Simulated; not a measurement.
# C2B4Tb2Ni4, r2SCAN +U: a self-consistent calculation at fixed positions

Program: an electronic-structure code (development build), plane waves with its own PAW datasets. The cell matches entry 1521228 of the Crystallography Open Database, at 1.034 times its volume per atom.

## Input

Lengths are in Å, energies in eV and positions fractional. Keys for the starting density, mixing and convergence are left out.

```yaml
crystal:
  lattice:
    - [0.0, 0.0, 10.56380798]
    - [-3.58674463, 3.58674463, 0.0]
    - [1.79337232, 1.79337232, -5.28190399]
  atoms:
    - { symbol: C, position: [0.0, 0.0, 0.0], spin: 0.0 }
    - { symbol: C, position: [0.5, 0.5, 0.0], spin: 0.0 }
    - { symbol: B, position: [0.1425, 0.0, 0.0], spin: 0.0 }
    - { symbol: B, position: [0.6425, 0.5, 0.0], spin: 0.0 }
    - { symbol: B, position: [0.3575, 0.5, 0.0], spin: 0.0 }
    - { symbol: B, position: [0.8575, 0.0, 0.0], spin: 0.0 }
    - { symbol: Tb, position: [0.0, 0.5, 0.0], spin: 4.2 }
    - { symbol: Tb, position: [0.5, 0.0, 0.0], spin: 4.2 }
    - { symbol: Ni, position: [0.0, 0.75, 0.5], spin: 1.4 }
    - { symbol: Ni, position: [0.5, 0.25, 0.5], spin: 1.4 }
    - { symbol: Ni, position: [0.0, 0.25, 0.5], spin: 1.4 }
    - { symbol: Ni, position: [0.5, 0.75, 0.5], spin: 1.4 }
  symmetry: { detect: false, time_reversal: true }
kpoints:
  mp_grid: { grid: [4, 4, 7], shift: [0.5, 0.0, 0.5] }
magnetization:
  spin_polarized: true
scf:
  occupations: { method: fermi_dirac }
hamiltonian:
  pseudopotentials: { kind: paw }
  xc: r2scan
  hubbard:
    projectors: all-electron-ortho-atomic
    sites:
      - { species: Ni, l: d, u_eff: 6.86 }
      - { species: Tb, l: f, u_eff: 4.24 }
basis:
  ecutwfc: 500
```

## Result

- Free energy: -44418.4392 eV per cell, -3701.5366 eV per atom (its zero depends on the PAW datasets)
- Energy extrapolated to zero smearing: -44418.3948 eV per cell
- Valence electrons: 130
- k-points at the start of the run: 56
- Spin: collinear
- Total spin moment of the cell: about 16.1 μB

Electrons near each atom are the smooth valence density's integral over a sphere (radii in Å: C 1.06, B 1.15, Tb 1.40, Ni 1.38). The spheres may overlap, only waves up to 11 Å⁻¹ are summed, and the values aren't ionic charges. The spin moments are the program's own, from other spheres that don't overlap.

| Atom | Electrons | Spin moment, μB |
|---|---|---|
| C 1 | 4.21 | 0.01 |
| C 2 | 4.21 | 0.01 |
| B 3 | 3.34 | -0.01 |
| B 4 | 3.34 | -0.01 |
| B 5 | 3.32 | -0.02 |
| B 6 | 3.32 | -0.02 |
| Tb 7 | 16.85 | 6.01 |
| Tb 8 | 16.85 | 6.01 |
| Ni 9 | 18.07 | 0.90 |
| Ni 10 | 18.07 | 0.90 |
| Ni 11 | 18.07 | 0.90 |
| Ni 12 | 18.07 | 0.90 |

Long-wave Fourier components of the smooth valence density, as its integral over the cell times exp(-iG·r), in electrons:

| h k l | d, Å | Re | Im |
|---|---|---|---|
| 2 0 -1 | 5.282 | -29.2 | 0.03 |
| 1 1 0 | 3.396 | -15.5 | 0.07 |
| 1 -1 -1 | 3.396 | -15.5 | 0.07 |
| 1 1 -1 | 3.396 | -15.5 | 0.07 |
| 1 -1 0 | 3.396 | -15.5 | 0.07 |
| 4 0 -2 | 2.641 | 71.5 | -0.01 |
| 0 0 1 | 2.536 | -22.1 | 0.00 |
| 0 2 0 | 2.536 | -22.1 | 0.00 |
| 3 1 -2 | 2.513 | -19.3 | -0.10 |
| 3 1 -1 | 2.513 | -19.3 | -0.10 |
| 3 -1 -2 | 2.513 | -19.3 | -0.10 |
| 3 -1 -1 | 2.513 | -19.3 | -0.10 |
| 2 0 0 | 2.286 | 67.1 | -0.06 |
| 2 0 -2 | 2.286 | 67.1 | -0.06 |

This state isn't known to be the ground state. An open f shell has many self-consistent states, and a run often ends in a higher one.
